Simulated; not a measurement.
# Al2F10Cd2, RPBE: a self-consistent calculation at fixed positions

Program: an electronic-structure code (development build), plane waves with its own PAW datasets. The cell is a slab in vacuum. It was generated, and needn't be a real material.

## Input

Lengths are in Å, energies in eV and positions fractional. Keys for the starting density, mixing and convergence are left out.

```yaml
crystal:
  lattice:
    - [10.698359, 0.0, 0.0]
    - [0.783539, 5.433208, 0.0]
    - [0.0, 0.0, 20.22153597]
  atoms:
    - { symbol: Al, position: [0.323223, 0.494118, 0.50959195] }
    - { symbol: Al, position: [0.802514, 0.684931, 0.49095126] }
    - { symbol: F, position: [0.176814, 0.755912, 0.51453839] }
    - { symbol: F, position: [0.936795, 0.431958, 0.49638459] }
    - { symbol: F, position: [0.422203, 0.722805, 0.46768029] }
    - { symbol: F, position: [0.696531, 0.474719, 0.5364016] }
    - { symbol: F, position: [0.253799, 0.387639, 0.42034394] }
    - { symbol: F, position: [0.845815, 0.78123, 0.56789785] }
    - { symbol: F, position: [0.193918, 0.29036, 0.54938363] }
    - { symbol: F, position: [0.901011, 0.888743, 0.44358157] }
    - { symbol: F, position: [0.449594, 0.231676, 0.5009867] }
    - { symbol: F, position: [0.658832, 0.958471, 0.48981424] }
    - { symbol: Cd, position: [0.057199, 0.094253, 0.49536081] }
    - { symbol: Cd, position: [0.609839, 0.190948, 0.57965607] }
kpoints:
  mp_grid: { grid: [2, 4, 1], shift: [0.0, 0.5, 0.0] }
magnetization:
  spin_polarized: false
scf:
  occupations: { method: fermi_dirac }
  lower_state_search: "off"
hamiltonian:
  pseudopotentials: { kind: paw }
  xc: rpbe
efield:
  axis: 3
  dipole_correction: true
  amplitude: -0.119
basis:
  ecutwfc: 420
```

## Result

- Free energy: -25715.9654 eV per cell, -1836.8547 eV per atom (its zero depends on the PAW datasets)
- Energy extrapolated to zero smearing: -25715.8920 eV per cell
- Valence electrons: 116
- k-points at the start of the run: 4
- Spin: not polarised

Electrons near each atom are the smooth valence density's integral over a sphere (radii in Å: Al 1.40, F 0.96, Cd 1.40). The spheres may overlap, only waves up to 11 Å⁻¹ are summed, and the values aren't ionic charges.

| Atom | Electrons |
|---|---|
| Al 1 | 2.52 |
| Al 2 | 3.30 |
| F 3 | 6.71 |
| F 4 | 6.75 |
| F 5 | 6.62 |
| F 6 | 6.72 |
| F 7 | 6.58 |
| F 8 | 6.75 |
| F 9 | 6.68 |
| F 10 | 6.69 |
| F 11 | 6.67 |
| F 12 | 6.68 |
| Cd 13 | 18.48 |
| Cd 14 | 18.44 |

Long-wave Fourier components of the smooth valence density, as its integral over the cell times exp(-iG·r), in electrons:

| h k l | d, Å | Re | Im |
|---|---|---|---|
| 0 0 1 | 20.221 | -110 | 8.18 |
| 1 0 0 | 10.589 | 5.45 | 5.09 |
| 0 0 2 | 10.111 | 93.2 | -14.1 |
| 1 0 1 | 9.381 | -15.7 | -9.70 |
| 1 0 -1 | 9.381 | 2.72 | 1.84 |
| 1 0 2 | 7.313 | 24.9 | 10.6 |
| 1 0 -2 | 7.313 | -6.47 | -8.96 |
| 0 0 3 | 6.740 | -70.1 | 16.3 |
| 1 0 3 | 5.686 | -30.2 | -7.52 |
| 1 0 -3 | 5.686 | 5.11 | 14.2 |
| 0 1 0 | 5.433 | 11.9 | -19.5 |
| 2 0 0 | 5.294 | 3.97 | -18.7 |
| 0 1 1 | 5.247 | -4.49 | 19.3 |
| 0 1 -1 | 5.247 | -18.5 | 16.0 |

This state isn't known to be the ground state.
